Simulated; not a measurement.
# Am2Br2O2, B3LYP: a self-consistent calculation at fixed positions

Program: an electronic-structure code (development build), plane waves with its own PAW datasets. The cell matches entry 1530991 of the Crystallography Open Database, at 1.000 times its volume per atom.

## Input

Lengths are in Å, energies in eV and positions fractional. Keys for the starting density, mixing and convergence are left out.

```yaml
crystal:
  lattice:
    - [3.982163, 0.0, 0.0]
    - [0.0, 3.982163, 0.0]
    - [0.0, 0.0, 7.644313]
  atoms:
    - { symbol: Am, position: [0.0, 0.5, 0.1789] }
    - { symbol: Am, position: [0.5, 0.0, 0.8211] }
    - { symbol: Br, position: [0.0, 0.5, 0.6183] }
    - { symbol: Br, position: [0.5, 0.0, 0.3817] }
    - { symbol: O, position: [0.0, 0.0, 0.0] }
    - { symbol: O, position: [0.5, 0.5, 0.0] }
kpoints:
  mp_grid: { grid: [3, 3, 1], shift: [0, 0, 0] }
magnetization:
  spin_polarized: false
scf:
  occupations: { method: fermi_dirac }
hamiltonian:
  pseudopotentials: { kind: paw }
  xc: b3lyp
basis:
  ecutwfc: 420
```

## Result

The hybrid ran on the mesh above. Its free energy and density were then corrected to a 5×5×3 mesh, by adding the change that a BLYP run showed between the two meshes.

- Free energy: -37976.8043 eV per cell, -6329.4674 eV per atom (its zero depends on the PAW datasets)
- Valence electrons: 60
- Spin: not polarised

Electrons near each atom are the smooth valence density's integral over a sphere (radii in Å: Am 1.40, Br 1.40, O 0.95). The spheres may overlap, only waves up to 11 Å⁻¹ are summed, and the values aren't ionic charges.

| Atom | Electrons |
|---|---|
| Am 1 | 14.20 |
| Am 2 | 14.20 |
| Br 3 | 6.18 |
| Br 4 | 6.18 |
| O 5 | 5.71 |
| O 6 | 5.71 |

Long-wave Fourier components of the smooth valence density, as the integral over the cell of the density times exp(-iG·r), in electrons:

| h k l | d, Å | Re | Im |
|---|---|---|---|
| 0 0 1 | 7.644 | 15.5 | 0.00 |
| 0 0 2 | 3.822 | -2.39 | 0.00 |
| 0 1 1 | 3.532 | -0.01 | 13.1 |
| 0 1 -1 | 3.532 | 0.01 | -13.1 |
| 1 0 1 | 3.532 | 0.00 | -13.1 |
| 1 0 -1 | 3.532 | 0.00 | 13.1 |
| 1 1 0 | 2.816 | -12.3 | 0.00 |
| 1 -1 0 | 2.816 | -12.3 | 0.00 |
| 0 1 2 | 2.757 | -0.02 | 17.0 |
| 0 1 -2 | 2.757 | 0.02 | -17.0 |
| 1 0 2 | 2.757 | 0.00 | -17.0 |
| 1 0 -2 | 2.757 | 0.00 | 17.0 |
| 1 1 1 | 2.642 | 5.28 | -0.02 |
| 1 1 -1 | 2.642 | 5.27 | -0.01 |

This state isn't known to be the ground state.
